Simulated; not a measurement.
# HSnSrGa, LDA: a self-consistent calculation at fixed positions

Program: an electronic-structure code (development build), plane waves with its own PAW datasets. The cell is a known structure type with other elements put in, at an estimated volume, with no exact symmetry. It was generated, and needn't be a real material.

## Input

Lengths are in Å, energies in eV and positions fractional. Keys for the starting density, mixing and convergence are left out.

```yaml
crystal:
  lattice:
    - [2.0973602, 3.78978204, 0.01589755]
    - [-2.20578265, 3.85237995, -0.01226159]
    - [0.03326324, 0.00247966, 5.14901357]
  atoms:
    - { symbol: H, position: [0.686338, 0.657872, 0.948413] }
    - { symbol: Sn, position: [0.333671, 0.310235, 0.450343] }
    - { symbol: Sr, position: [0.925409, 0.067455, 0.021729] }
    - { symbol: Ga, position: [0.590273, 0.735185, 0.534383] }
kpoints:
  mp_grid: { grid: [5, 5, 4], shift: [0.5, 0.0, 0.5] }
magnetization:
  spin_polarized: false
scf:
  occupations: { method: gaussian, width: 0.0127 }
  lower_state_search: "off"
hamiltonian:
  pseudopotentials: { kind: paw }
  xc: lda
basis:
  ecutwfc: 420
```

## Result

- Free energy: -13047.3631 eV per cell, -3261.8408 eV per atom (its zero depends on the PAW datasets)
- Energy extrapolated to zero smearing: -13047.3630 eV per cell
- Valence electrons: 38
- k-points at the start of the run: 50
- Spin: not polarised

Electrons near each atom are the smooth valence density's integral over a sphere (radii in Å: H 0.66, Sn 1.40, Sr 1.40, Ga 1.40). The spheres may overlap, only waves up to 11 Å⁻¹ are summed, and the values aren't ionic charges.

| Atom | Electrons |
|---|---|
| H 1 | 0.60 |
| Sn 2 | 12.59 |
| Sr 3 | 8.07 |
| Ga 4 | 12.26 |

Long-wave Fourier components of the smooth valence density, as its integral over the cell times exp(-iG·r), in electrons:

| h k l | d, Å | Re | Im |
|---|---|---|---|
| 0 0 1 | 5.149 | -13.7 | -1.81 |
| 1 1 0 | 3.820 | -5.38 | -1.77 |
| 0 1 0 | 3.795 | 0.26 | -0.71 |
| 1 0 0 | 3.703 | -8.55 | 0.43 |
| 0 1 -1 | 3.071 | 12.5 | -2.96 |
| 1 1 1 | 3.070 | 17.3 | 1.31 |
| 1 1 -1 | 3.066 | 9.28 | 1.45 |
| 0 1 1 | 3.039 | 2.78 | -2.84 |
| 1 0 1 | 3.023 | 12.1 | 3.70 |
| 1 0 -1 | 2.990 | 18.3 | 5.64 |
| 0 0 2 | 2.574 | 17.4 | -0.02 |
| 1 2 0 | 2.220 | 15.7 | -2.17 |
| 2 1 0 | 2.164 | 14.9 | 5.77 |
| 1 -1 0 | 2.151 | 12.3 | 6.93 |

This state isn't known to be the ground state.
